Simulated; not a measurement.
# Na5F5, LDA: a self-consistent calculation at fixed positions

Program: an electronic-structure code (development build), plane waves with its own PAW datasets. The cell is a slab in vacuum. It was generated, and needn't be a real material.

## Input

Lengths are in Å, energies in eV and positions fractional. Keys for the starting density, mixing and convergence are left out.

```yaml
crystal:
  lattice:
    - [3.359331, 0.0, 0.0]
    - [1.679086, 2.906218, 0.0]
    - [0.0, 0.0, 24.14765]
  atoms:
    - { symbol: Na, position: [0.298485, 0.228956, 0.080153] }
    - { symbol: Na, position: [0.58929, 0.593359, 0.206059] }
    - { symbol: Na, position: [0.919926, 0.961305, 0.310518] }
    - { symbol: Na, position: [0.252671, 0.243391, 0.430974] }
    - { symbol: Na, position: [0.635709, 0.500265, 0.525899] }
    - { symbol: F, position: [0.536262, 0.584315, 0.027632] }
    - { symbol: F, position: [0.917397, 0.989417, 0.136683] }
    - { symbol: F, position: [0.242938, 0.209149, 0.255662] }
    - { symbol: F, position: [0.723018, 0.472973, 0.365962] }
    - { symbol: F, position: [0.933466, 0.892947, 0.472232] }
kpoints:
  mp_grid: { grid: [6, 6, 1], shift: [0.0, 0.0, 0.0] }
magnetization:
  spin_polarized: false
scf:
  occupations: { method: cold, width: 0.2628 }
  lower_state_search: "off"
hamiltonian:
  pseudopotentials: { kind: paw }
  xc: lda
basis:
  ecutwfc: 420
```

## Result

- Free energy: -11310.4041 eV per cell, -1131.0404 eV per atom (its zero depends on the PAW datasets)
- Energy extrapolated to zero smearing: -11310.4355 eV per cell
- Valence electrons: 80
- k-points at the start of the run: 20
- Spin: not polarised

Electrons near each atom are the smooth valence density's integral over a sphere (radii in Å: Na 1.40, F 0.96). The spheres may overlap, only waves up to 11 Å⁻¹ are summed, and the values aren't ionic charges.

| Atom | Electrons |
|---|---|
| Na 1 | 8.46 |
| Na 2 | 8.40 |
| Na 3 | 8.59 |
| Na 4 | 8.58 |
| Na 5 | 8.37 |
| F 6 | 6.49 |
| F 7 | 6.65 |
| F 8 | 6.69 |
| F 9 | 6.68 |
| F 10 | 6.70 |

Long-wave Fourier components of the smooth valence density, as its integral over the cell times exp(-iG·r), in electrons:

| h k l | d, Å | Re | Im |
|---|---|---|---|
| 0 0 1 | 24.148 | -10.2 | -43.4 |
| 0 0 2 | 12.074 | 9.14 | -1.46 |
| 0 0 3 | 8.049 | -7.12 | -11.1 |
| 0 0 4 | 6.037 | 9.51 | -5.47 |
| 0 0 5 | 4.830 | -7.62 | -8.75 |
| 0 0 6 | 4.025 | 0.84 | -3.73 |
| 0 0 7 | 3.450 | -4.11 | -1.84 |
| 0 0 8 | 3.018 | -2.45 | -0.84 |
| 1 0 0 | 2.909 | -2.36 | 4.81 |
| 1 1 0 | 2.908 | 6.32 | -8.11 |
| 0 1 0 | 2.906 | -3.38 | -7.64 |
| 1 0 1 | 2.888 | -6.45 | -10.0 |
| 1 0 -1 | 2.888 | -8.29 | -4.45 |
| 1 1 1 | 2.887 | -5.07 | -1.38 |

This state isn't known to be the ground state.
